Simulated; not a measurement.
# F12Sb2Mn, r2SCAN: a self-consistent calculation at fixed positions

Program: an electronic-structure code (development build), plane waves with its own PAW datasets. The cell matches entry 1535152 of the Crystallography Open Database, at 0.978 times its volume per atom.

## Input

Lengths are in Å, energies in eV and positions fractional. Keys for the starting density, mixing and convergence are left out.

```yaml
crystal:
  lattice:
    - [5.133821, 0.0, 0.0]
    - [2.53943, 4.886518, 0.0]
    - [0.127686, 2.675144, 8.39802]
  atoms:
    - { symbol: F, position: [0.958, 0.2364, 0.5706] }
    - { symbol: F, position: [0.042, 0.7636, 0.4294] }
    - { symbol: F, position: [0.975, 0.2397, 0.8626] }
    - { symbol: F, position: [0.025, 0.7603, 0.1374] }
    - { symbol: Sb, position: [0.23136, 0.99248, 0.76257] }
    - { symbol: Sb, position: [0.76864, 0.00752, 0.23743] }
    - { symbol: F, position: [0.519, 0.7717, 0.9325] }
    - { symbol: F, position: [0.481, 0.2283, 0.0675] }
    - { symbol: Mn, position: [0.5, 0.5, 0.5] }
    - { symbol: F, position: [0.4715, 0.7789, 0.631] }
    - { symbol: F, position: [0.5285, 0.2211, 0.369] }
    - { symbol: F, position: [0.05, 0.7649, 0.7903] }
    - { symbol: F, position: [0.95, 0.2351, 0.2097] }
    - { symbol: F, position: [0.4104, 0.232, 0.6904] }
    - { symbol: F, position: [0.5896, 0.768, 0.3096] }
kpoints:
  mp_grid: { grid: [4, 4, 2], shift: [0.0, 0.5, 0.0] }
magnetization:
  spin_polarized: false
scf:
  occupations: { method: fermi_dirac, width: 0.0116 }
  lower_state_search: "off"
hamiltonian:
  pseudopotentials: { kind: paw }
  xc: r2scan
basis:
  ecutwfc: 500
```

## Result

- Free energy: -26618.4923 eV per cell, -1774.5662 eV per atom (its zero depends on the PAW datasets)
- Energy extrapolated to zero smearing: -26618.4865 eV per cell
- Valence electrons: 129
- k-points at the start of the run: 16
- Spin: not polarised

Electrons near each atom are the smooth valence density's integral over a sphere (radii in Å: F 0.96, Sb 1.40, Mn 1.40). The spheres may overlap, only waves up to 11 Å⁻¹ are summed, and the values aren't ionic charges.

| Atom | Electrons |
|---|---|
| F 1 | 6.79 |
| F 2 | 6.79 |
| F 3 | 6.78 |
| F 4 | 6.78 |
| Sb 5 | 14.60 |
| Sb 6 | 14.60 |
| F 7 | 6.78 |
| F 8 | 6.78 |
| Mn 9 | 14.10 |
| F 10 | 6.79 |
| F 11 | 6.79 |
| F 12 | 6.78 |
| F 13 | 6.78 |
| F 14 | 6.79 |
| F 15 | 6.79 |

Long-wave Fourier components of the smooth valence density, as the integral over the cell of the density times exp(-iG·r), in electrons:

| h k l | d, Å | Re | Im |
|---|---|---|---|
| 0 0 1 | 8.398 | -13.6 | 0.00 |
| 0 1 1 | 4.725 | 12.6 | 0.00 |
| 0 1 0 | 4.656 | 18.5 | 0.00 |
| 1 0 0 | 4.515 | -8.45 | 0.00 |
| 1 1 0 | 4.475 | 16.7 | 0.00 |
| 1 1 1 | 4.243 | 16.6 | 0.00 |
| 1 0 -1 | 4.216 | -15.9 | 0.00 |
| 0 0 2 | 4.199 | -15.8 | 0.00 |
| 1 0 1 | 3.774 | 40.2 | 0.00 |
| 0 1 2 | 3.732 | -40.2 | 0.00 |
| 1 1 -1 | 3.710 | -39.3 | 0.00 |
| 0 1 -1 | 3.631 | 13.0 | 0.00 |
| 1 1 2 | 3.342 | 12.8 | 0.00 |
| 1 0 -2 | 3.300 | -14.8 | 0.00 |

This state isn't known to be the ground state. Spin polarisation was switched off, and a magnetic state may lie much lower.
